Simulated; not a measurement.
# N8B8, r2SCAN: a self-consistent calculation at fixed positions

Program: an electronic-structure code (development build), plane waves with its own PAW datasets. The cell is a known structure type with other elements put in, at an estimated volume. It was generated, and needn't be a real material.

## Input

Lengths are in Å, energies in eV and positions fractional. Keys for the starting density, mixing and convergence are left out.

```yaml
crystal:
  lattice:
    - [2.427783, 4.205048, 0.0]
    - [-4.855574, 0.0, 0.0]
    - [0.0, 0.0, 4.755908]
  atoms:
    - { symbol: "N", position: [0.6667, 0.3334, 0.82638] }
    - { symbol: "N", position: [0.3333, 0.6667, 0.32638] }
    - { symbol: B, position: [0.0, 0.0, 0.55634] }
    - { symbol: B, position: [0.0, 0.0, 0.05634] }
    - { symbol: B, position: [0.51147, 0.02294, 0.5563] }
    - { symbol: B, position: [0.48853, 0.51147, 0.05629] }
    - { symbol: B, position: [0.97706, 0.48853, 0.5563] }
    - { symbol: B, position: [0.48853, 0.97706, 0.05629] }
    - { symbol: B, position: [0.51147, 0.48853, 0.5563] }
    - { symbol: B, position: [0.02294, 0.51147, 0.05629] }
    - { symbol: "N", position: [0.83242, 0.66484, 0.29884] }
    - { symbol: "N", position: [0.16758, 0.83241, 0.79884] }
    - { symbol: "N", position: [0.33517, 0.16759, 0.29884] }
    - { symbol: "N", position: [0.16758, 0.33516, 0.79884] }
    - { symbol: "N", position: [0.83242, 0.16759, 0.29884] }
    - { symbol: "N", position: [0.66483, 0.83241, 0.79884] }
kpoints:
  mp_grid: { grid: [4, 4, 4], shift: [0.0, 0.0, 0.0] }
magnetization:
  spin_polarized: false
scf:
  occupations: { method: fermi_dirac }
  lower_state_search: "off"
hamiltonian:
  pseudopotentials: { kind: paw }
  xc: r2scan
basis:
  ecutwfc: 500
```

## Result

- Free energy: -4311.5521 eV per cell, -269.4720 eV per atom (its zero depends on the PAW datasets)
- Energy extrapolated to zero smearing: -4311.5258 eV per cell
- Valence electrons: 64
- k-points at the start of the run: 24
- Spin: not polarised

Electrons near each atom are the smooth valence density's integral over a sphere (radii in Å: N 1.02, B 1.15). The spheres may overlap, only waves up to 11 Å⁻¹ are summed, and the values aren't ionic charges.

| Atom | Electrons |
|---|---|
| N 1 | 5.13 |
| N 2 | 5.13 |
| B 3 | 2.98 |
| B 4 | 2.98 |
| B 5 | 3.02 |
| B 6 | 3.02 |
| B 7 | 3.02 |
| B 8 | 3.02 |
| B 9 | 3.02 |
| B 10 | 3.02 |
| N 11 | 5.14 |
| N 12 | 5.14 |
| N 13 | 5.14 |
| N 14 | 5.14 |
| N 15 | 5.14 |
| N 16 | 5.14 |

Long-wave Fourier components of the smooth valence density, as its integral over the cell times exp(-iG·r), in electrons:

| h k l | d, Å | Re | Im |
|---|---|---|---|
| 0 1 0 | 4.205 | -0.18 | 0.00 |
| 1 -1 0 | 4.205 | -0.18 | 0.00 |
| 1 0 0 | 4.205 | -0.18 | 0.00 |
| 0 1 1 | 3.150 | -0.25 | -0.32 |
| 0 1 -1 | 3.150 | 0.25 | -0.31 |
| 1 -1 1 | 3.150 | -0.25 | -0.31 |
| 1 -1 -1 | 3.150 | 0.25 | -0.32 |
| 1 0 1 | 3.150 | 0.25 | 0.31 |
| 1 0 -1 | 3.150 | -0.25 | 0.31 |
| 1 -2 0 | 2.428 | 0.06 | 0.00 |
| 1 1 0 | 2.428 | 0.06 | 0.00 |
| 2 -1 0 | 2.428 | 0.06 | 0.00 |
| 0 0 2 | 2.378 | -12.6 | 10.5 |
| 0 2 0 | 2.103 | -5.26 | 0.00 |

This state isn't known to be the ground state.
